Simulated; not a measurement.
# Na2Ca2S2O2, a composed functional: a self-consistent calculation at fixed positions

Program: an electronic-structure code (development build), plane waves with its own PAW datasets. The cell is a known structure type with other elements put in, then strained and with its atoms displaced. It was generated, and needn't be a real material.

## Input

Lengths are in Å, energies in eV and positions fractional. Keys for the starting density, mixing and convergence are left out.

```yaml
crystal:
  lattice:
    - [1.949999, 3.403072, -0.012611]
    - [-1.993996, 3.428474, 0.020006]
    - [-0.098662, 0.012915, 11.932253]
  atoms:
    - { symbol: Na, position: [0.983379, 0.013277, 0.450386] }
    - { symbol: Na, position: [0.039769, 0.967584, 0.941145] }
    - { symbol: Ca, position: [0.263141, 0.392932, 0.701718] }
    - { symbol: Ca, position: [0.650558, 0.724067, 0.210041] }
    - { symbol: S, position: [0.664137, 0.672287, 0.536297] }
    - { symbol: S, position: [0.288625, 0.367412, 0.033526] }
    - { symbol: O, position: [0.021561, 0.940675, 0.284978] }
    - { symbol: O, position: [0.008567, 0.078944, 0.788767] }
kpoints:
  mp_grid: { grid: [5, 5, 2], shift: [0.0, 0.5, 0.5] }
magnetization:
  spin_polarized: false
scf:
  occupations: { method: fermi_dirac }
  lower_state_search: "off"
hamiltonian:
  pseudopotentials: { kind: paw }
  xc: { exchange: r2scan, correlation: pbe }
basis:
  ecutwfc: 500
```

## Result

- Free energy: -9575.4877 eV per cell, -1196.9360 eV per atom (its zero depends on the PAW datasets)
- Energy extrapolated to zero smearing: -9575.3167 eV per cell
- Valence electrons: 62
- k-points at the start of the run: 25
- Spin: not polarised

Electrons near each atom are the smooth valence density's integral over a sphere (radii in Å: Na 1.40, Ca 1.40, S 1.32, O 0.95). The spheres may overlap, only waves up to 11 Å⁻¹ are summed, and the values aren't ionic charges.

| Atom | Electrons |
|---|---|
| Na 1 | 8.76 |
| Na 2 | 9.00 |
| Ca 3 | 8.42 |
| Ca 4 | 8.43 |
| S 5 | 5.30 |
| S 6 | 5.24 |
| O 7 | 5.60 |
| O 8 | 5.60 |

Long-wave Fourier components of the smooth valence density, as its integral over the cell times exp(-iG·r), in electrons:

| h k l | d, Å | Re | Im |
|---|---|---|---|
| 0 0 1 | 11.931 | -0.49 | 0.41 |
| 0 0 2 | 5.965 | -2.62 | 2.46 |
| 0 0 3 | 3.977 | -0.57 | 1.89 |
| 0 1 0 | 3.434 | 13.3 | 3.06 |
| 1 1 0 | 3.416 | 11.8 | -0.96 |
| 1 0 0 | 3.396 | 17.1 | -3.46 |
| 0 1 1 | 3.314 | 12.0 | -4.85 |
| 0 1 -1 | 3.287 | -11.2 | 2.04 |
| 1 1 1 | 3.285 | -4.34 | 1.91 |
| 1 1 -1 | 3.282 | 3.63 | 0.53 |
| 1 0 -1 | 3.278 | -9.73 | -7.72 |
| 1 0 1 | 3.255 | 9.52 | -1.60 |
| 0 1 2 | 2.996 | 5.09 | 15.5 |
| 0 0 4 | 2.983 | 16.6 | 11.6 |

This state isn't known to be the ground state.
